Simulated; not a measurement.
# CrInSr2O6, r2SCAN +U: a self-consistent calculation at fixed positions

Program: an electronic-structure code (development build), plane waves with its own PAW datasets. The cell is a known structure type with other elements put in, at an estimated volume. It was generated, and needn't be a real material.

## Input

Lengths are in Å, energies in eV and positions fractional. Keys for the starting density, mixing and convergence are left out.

```yaml
crystal:
  lattice:
    - [0.0, 4.01571278, 4.01571278]
    - [4.01571278, 0.0, 4.01571278]
    - [4.01571278, 4.01571278, 0.0]
  atoms:
    - { symbol: Cr, position: [0.0, 0.0, 0.0], spin: 3.0 }
    - { symbol: In, position: [0.5, 0.5, 0.5] }
    - { symbol: Sr, position: [0.25, 0.25, 0.25] }
    - { symbol: Sr, position: [0.75, 0.75, 0.75] }
    - { symbol: O, position: [0.768943537, 0.231056463, 0.231056463] }
    - { symbol: O, position: [0.231056463, 0.768943537, 0.768943537] }
    - { symbol: O, position: [0.231056463, 0.768943537, 0.231056463] }
    - { symbol: O, position: [0.768943537, 0.231056463, 0.768943537] }
    - { symbol: O, position: [0.231056463, 0.231056463, 0.768943537] }
    - { symbol: O, position: [0.768943537, 0.768943537, 0.231056463] }
kpoints:
  mp_grid: { grid: [4, 4, 4], shift: [0.0, 0.0, 0.0] }
magnetization:
  spin_polarized: true
scf:
  occupations: { method: fermi_dirac, width: 0.0116 }
hamiltonian:
  pseudopotentials: { kind: paw }
  xc: r2scan
  hubbard:
    sites: [{ species: Cr, l: d, u_eff: 1.61 }]
    projectors: all-electron-ortho-atomic
basis:
  ecutwfc: 500
```

## Result

- Free energy: -19522.9447 eV per cell, -1952.2945 eV per atom (its zero depends on the PAW datasets)
- Energy extrapolated to zero smearing: -19522.9447 eV per cell
- Valence electrons: 83
- k-points at the start of the run: 36 (the crystal's symmetry wasn't imposed)
- Spin: collinear
- Total spin moment of the cell: about 1.0 μB

Electrons near each atom are the smooth valence density's integral over a sphere (radii in Å: Cr 1.40, In 1.40, Sr 1.40, O 0.95). The spheres may overlap, only waves up to 11 Å⁻¹ are summed, and the values aren't ionic charges. The spin moments are the program's own, from other spheres that don't overlap.

| Atom | Electrons | Spin moment, μB |
|---|---|---|
| Cr 1 | 15.16 | 0.99 |
| In 2 | 11.64 | 0.00 |
| Sr 3 | 7.98 | 0.00 |
| Sr 4 | 7.98 | 0.00 |
| O 5 | 5.73 | -0.03 |
| O 6 | 5.73 | -0.03 |
| O 7 | 5.73 | -0.03 |
| O 8 | 5.73 | -0.03 |
| O 9 | 5.73 | -0.03 |
| O 10 | 5.73 | -0.03 |

Eigenvalues of the Hubbard occupation matrices (spin up; spin down):

- Cr 1 3d: 0.39 0.39 0.47 0.47 0.96; 0.21 0.28 0.28 0.40 0.40

Long-wave Fourier components of the smooth valence density, as its integral over the cell times exp(-iG·r), in electrons:

| h k l | d, Å | Re | Im |
|---|---|---|---|
| 0 0 1 | 4.637 | 5.29 | 0.00 |
| 0 1 0 | 4.637 | 5.28 | 0.00 |
| 1 0 0 | 4.637 | 5.29 | 0.00 |
| 1 1 1 | 4.637 | 5.29 | 0.00 |
| 0 1 1 | 4.016 | 18.2 | 0.00 |
| 1 0 1 | 4.016 | 18.2 | 0.00 |
| 1 1 0 | 4.016 | 18.2 | 0.00 |
| 0 1 -1 | 2.840 | 16.2 | 0.00 |
| 1 0 -1 | 2.840 | 16.3 | 0.00 |
| 1 1 2 | 2.840 | 16.3 | 0.00 |
| 1 2 1 | 2.840 | 16.2 | 0.00 |
| 1 -1 0 | 2.840 | 16.2 | 0.00 |
| 2 1 1 | 2.840 | 16.3 | 0.00 |
| 0 1 2 | 2.422 | 0.76 | 0.00 |

This state isn't known to be the ground state.
